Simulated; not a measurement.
# Fe4Se8, a composed functional: a self-consistent calculation at fixed positions

Program: an electronic-structure code (development build), plane waves with its own PAW datasets. The cell is a known structure type with other elements put in, then strained and with its atoms displaced. It was generated, and needn't be a real material.

## Input

Lengths are in Å, energies in eV and positions fractional. Keys for the starting density, mixing and convergence are left out.

```yaml
crystal:
  lattice:
    - [6.158906, 0.000117, 0.069129]
    - [0.000117, 6.265455, 0.192619]
    - [0.069129, 0.192619, 5.993019]
  atoms:
    - { symbol: Fe, position: [0.999973, 0.007966, 0.023257] }
    - { symbol: Fe, position: [0.525071, 0.98735, 0.505101] }
    - { symbol: Fe, position: [0.476144, 0.510866, 0.006378] }
    - { symbol: Fe, position: [0.986434, 0.488842, 0.528952] }
    - { symbol: Se, position: [0.394963, 0.413084, 0.351211] }
    - { symbol: Se, position: [0.151662, 0.591977, 0.855705] }
    - { symbol: Se, position: [0.861225, 0.131079, 0.564946] }
    - { symbol: Se, position: [0.599691, 0.821659, 0.102312] }
    - { symbol: Se, position: [0.580461, 0.572193, 0.626052] }
    - { symbol: Se, position: [0.920108, 0.433816, 0.130434] }
    - { symbol: Se, position: [0.095707, 0.891827, 0.388375] }
    - { symbol: Se, position: [0.374989, 0.115412, 0.910054] }
kpoints:
  mp_grid: { grid: [3, 3, 3], shift: [0.5, 0.0, 0.0] }
magnetization:
  spin_polarized: false
scf:
  occupations: { method: fermi_dirac, width: 0.0647 }
  lower_state_search: "off"
hamiltonian:
  pseudopotentials: { kind: paw }
  xc: { exchange: { pbe: 0.85, rpbe: 0.15 }, correlation: pbesol }
basis:
  ecutwfc: 420
```

## Result

- Free energy: -61752.1415 eV per cell, -5146.0118 eV per atom (its zero depends on the PAW datasets)
- Energy extrapolated to zero smearing: -61752.0913 eV per cell
- Valence electrons: 192
- k-points at the start of the run: 14
- Spin: not polarised

Electrons near each atom are the smooth valence density's integral over a sphere (radii in Å: Fe 1.40, Se 1.40). The spheres may overlap, only waves up to 11 Å⁻¹ are summed, and the values aren't ionic charges.

| Atom | Electrons |
|---|---|
| Fe 1 | 15.35 |
| Fe 2 | 15.38 |
| Fe 3 | 16.35 |
| Fe 4 | 15.69 |
| Se 5 | 15.21 |
| Se 6 | 15.23 |
| Se 7 | 15.15 |
| Se 8 | 15.08 |
| Se 9 | 15.15 |
| Se 10 | 15.04 |
| Se 11 | 15.06 |
| Se 12 | 14.95 |

Long-wave Fourier components of the smooth valence density, as its integral over the cell times exp(-iG·r), in electrons:

| h k l | d, Å | Re | Im |
|---|---|---|---|
| 0 1 0 | 6.256 | -12.4 | 3.17 |
| 1 0 0 | 6.158 | -3.39 | -4.15 |
| 0 0 1 | 5.983 | -0.38 | -4.58 |
| 0 1 1 | 4.466 | -1.60 | 1.66 |
| 1 -1 0 | 4.391 | 4.50 | 11.3 |
| 1 1 0 | 4.386 | 5.32 | -1.80 |
| 1 0 1 | 4.341 | -3.09 | -16.3 |
| 1 0 -1 | 4.243 | -7.90 | -8.48 |
| 0 1 -1 | 4.194 | -5.27 | 9.25 |
| 1 1 1 | 3.644 | -4.54 | -5.68 |
| 1 -1 -1 | 3.588 | 19.6 | 9.96 |
| 1 -1 1 | 3.494 | 17.1 | -11.0 |
| 1 1 -1 | 3.440 | 1.17 | -2.28 |
| 0 2 0 | 3.128 | 66.2 | -2.67 |

This state isn't known to be the ground state.
